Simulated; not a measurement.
# O8Zn4Sr4, a composed functional: a self-consistent calculation at fixed positions

Program: an electronic-structure code (development build), plane waves with its own PAW datasets. The cell is strained, with displaced atoms. It was generated, and needn't be a real material.

## Input

Lengths are in Å, energies in eV and positions fractional. Keys for the starting density, mixing and convergence are left out.

```yaml
crystal:
  lattice:
    - [3.293819, 0.007263, 0.005076]
    - [0.012662, 5.749903, -0.037538]
    - [0.017228, -0.073084, 11.250908]
  atoms:
    - { symbol: O, position: [0.245832, 0.251443, 0.463662] }
    - { symbol: O, position: [0.741236, 0.237267, 0.960833] }
    - { symbol: O, position: [0.739131, 0.751218, 0.53687] }
    - { symbol: O, position: [0.249869, 0.749682, 0.03834] }
    - { symbol: Zn, position: [0.259742, 0.800906, 0.629869] }
    - { symbol: Zn, position: [0.755993, 0.70597, 0.133596] }
    - { symbol: Zn, position: [0.74998, 0.194347, 0.368926] }
    - { symbol: Zn, position: [0.241934, 0.300005, 0.87159] }
    - { symbol: O, position: [0.2304, 0.04741, 0.746003] }
    - { symbol: O, position: [0.747716, 0.453261, 0.246047] }
    - { symbol: O, position: [0.747045, 0.958455, 0.250127] }
    - { symbol: O, position: [0.245964, 0.54849, 0.757432] }
    - { symbol: Sr, position: [0.239904, 0.195411, 0.131931] }
    - { symbol: Sr, position: [0.753048, 0.313712, 0.634001] }
    - { symbol: Sr, position: [0.744443, 0.817988, 0.868572] }
    - { symbol: Sr, position: [0.247406, 0.681714, 0.368787] }
kpoints:
  mp_grid: { grid: [6, 3, 2], shift: [0.0, 0.5, 0.0] }
magnetization:
  spin_polarized: false
scf:
  occupations: { method: fermi_dirac }
  lower_state_search: "off"
hamiltonian:
  pseudopotentials: { kind: paw }
  xc: { exchange: { rpw86: 0.37, b88: 0.63 }, correlation: pbe }
basis:
  ecutwfc: 420
```

## Result

- Free energy: -32184.0967 eV per cell, -2011.5060 eV per atom (its zero depends on the PAW datasets)
- Energy extrapolated to zero smearing: -32184.0967 eV per cell
- Valence electrons: 136
- k-points at the start of the run: 20
- Spin: not polarised

Electrons near each atom are the smooth valence density's integral over a sphere (radii in Å: O 0.95, Zn 1.40, Sr 1.40). The spheres may overlap, only waves up to 11 Å⁻¹ are summed, and the values aren't ionic charges.

| Atom | Electrons |
|---|---|
| O 1 | 5.66 |
| O 2 | 5.67 |
| O 3 | 5.67 |
| O 4 | 5.66 |
| Zn 5 | 11.94 |
| Zn 6 | 12.00 |
| Zn 7 | 11.93 |
| Zn 8 | 11.95 |
| O 9 | 5.73 |
| O 10 | 5.73 |
| O 11 | 5.74 |
| O 12 | 5.72 |
| Sr 13 | 8.18 |
| Sr 14 | 8.17 |
| Sr 15 | 8.18 |
| Sr 16 | 8.17 |

Long-wave Fourier components of the smooth valence density, as the integral over the cell of the density times exp(-iG·r), in electrons:

| h k l | d, Å | Re | Im |
|---|---|---|---|
| 0 0 1 | 11.250 | 0.27 | -0.18 |
| 0 1 0 | 5.750 | 0.86 | -0.23 |
| 0 0 2 | 5.625 | -8.27 | 0.06 |
| 0 1 -1 | 5.147 | -1.22 | -0.52 |
| 0 1 1 | 5.093 | -1.06 | -0.14 |
| 0 1 -2 | 4.047 | -22.3 | 0.02 |
| 0 1 2 | 3.995 | 23.0 | -0.13 |
| 0 0 3 | 3.750 | -0.96 | 0.81 |
| 1 0 0 | 3.294 | 0.66 | 0.05 |
| 1 0 1 | 3.164 | 25.8 | -0.04 |
| 0 1 -3 | 3.160 | 3.46 | -1.03 |
| 1 0 -1 | 3.158 | -24.2 | -0.10 |
| 0 1 3 | 3.122 | 3.95 | -0.54 |
| 0 2 0 | 2.875 | -41.5 | -0.45 |

This state isn't known to be the ground state.
